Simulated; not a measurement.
# Sb4Ti2, PBE: a self-consistent calculation at fixed positions

Program: an electronic-structure code (development build), plane waves with its own PAW datasets. The cell matches entry 8100156 of the Crystallography Open Database, at 1.048 times its volume per atom.

## Input

Lengths are in Å, energies in eV and positions fractional. Keys for the starting density, mixing and convergence are left out.

```yaml
crystal:
  lattice:
    - [-3.379105, 3.379105, 2.949555]
    - [3.379105, -3.379105, 2.949555]
    - [3.379105, 3.379105, -2.949555]
  atoms:
    - { symbol: Sb, position: [0.65159, 0.15159, 0.80318] }
    - { symbol: Sb, position: [0.15159, 0.34841, 0.5] }
    - { symbol: Sb, position: [0.34841, 0.84841, 0.19682] }
    - { symbol: Sb, position: [0.84841, 0.65159, 0.5] }
    - { symbol: Ti, position: [0.25, 0.25, 0.0] }
    - { symbol: Ti, position: [0.75, 0.75, 0.0] }
kpoints:
  mp_grid: { grid: [4, 4, 4], shift: [0.5, 0.5, 0.5] }
magnetization:
  spin_polarized: false
scf:
  occupations: { method: fermi_dirac }
  lower_state_search: "off"
hamiltonian:
  pseudopotentials: { kind: paw }
  xc: pbe
basis:
  ecutwfc: 420
```

## Result

- Free energy: -30939.6925 eV per cell, -5156.6154 eV per atom (its zero depends on the PAW datasets)
- Energy extrapolated to zero smearing: -30939.6613 eV per cell
- Valence electrons: 84
- k-points at the start of the run: 11
- Spin: not polarised

Electrons near each atom are the smooth valence density's integral over a sphere (radii in Å: Sb 1.40, Ti 1.40). The spheres may overlap, only waves up to 11 Å⁻¹ are summed, and the values aren't ionic charges.

| Atom | Electrons |
|---|---|
| Sb 1 | 13.13 |
| Sb 2 | 13.13 |
| Sb 3 | 13.13 |
| Sb 4 | 13.13 |
| Ti 5 | 10.82 |
| Ti 6 | 10.82 |

Long-wave Fourier components of the smooth valence density, as its integral over the cell times exp(-iG·r), in electrons:

| h k l | d, Å | Re | Im |
|---|---|---|---|
| 0 0 1 | 4.779 | 3.32 | 0.00 |
| 1 -1 0 | 4.779 | 3.32 | 0.00 |
| 1 -1 1 | 3.379 | 3.20 | 0.00 |
| 1 -1 -1 | 3.379 | 3.20 | 0.00 |
| 1 1 -1 | 2.950 | 20.7 | 0.00 |
| 0 1 1 | 2.690 | 24.8 | 0.00 |
| 0 1 -2 | 2.690 | -24.8 | 0.00 |
| 1 0 1 | 2.690 | -24.8 | 0.00 |
| 1 0 -2 | 2.690 | 24.8 | 0.00 |
| 1 -2 0 | 2.690 | -24.8 | 0.00 |
| 1 -2 1 | 2.690 | 24.8 | 0.00 |
| 2 -1 0 | 2.690 | 24.8 | 0.00 |
| 2 -1 -1 | 2.690 | -24.8 | 0.00 |
| 0 2 -1 | 2.510 | -22.4 | 0.00 |

This state isn't known to be the ground state.
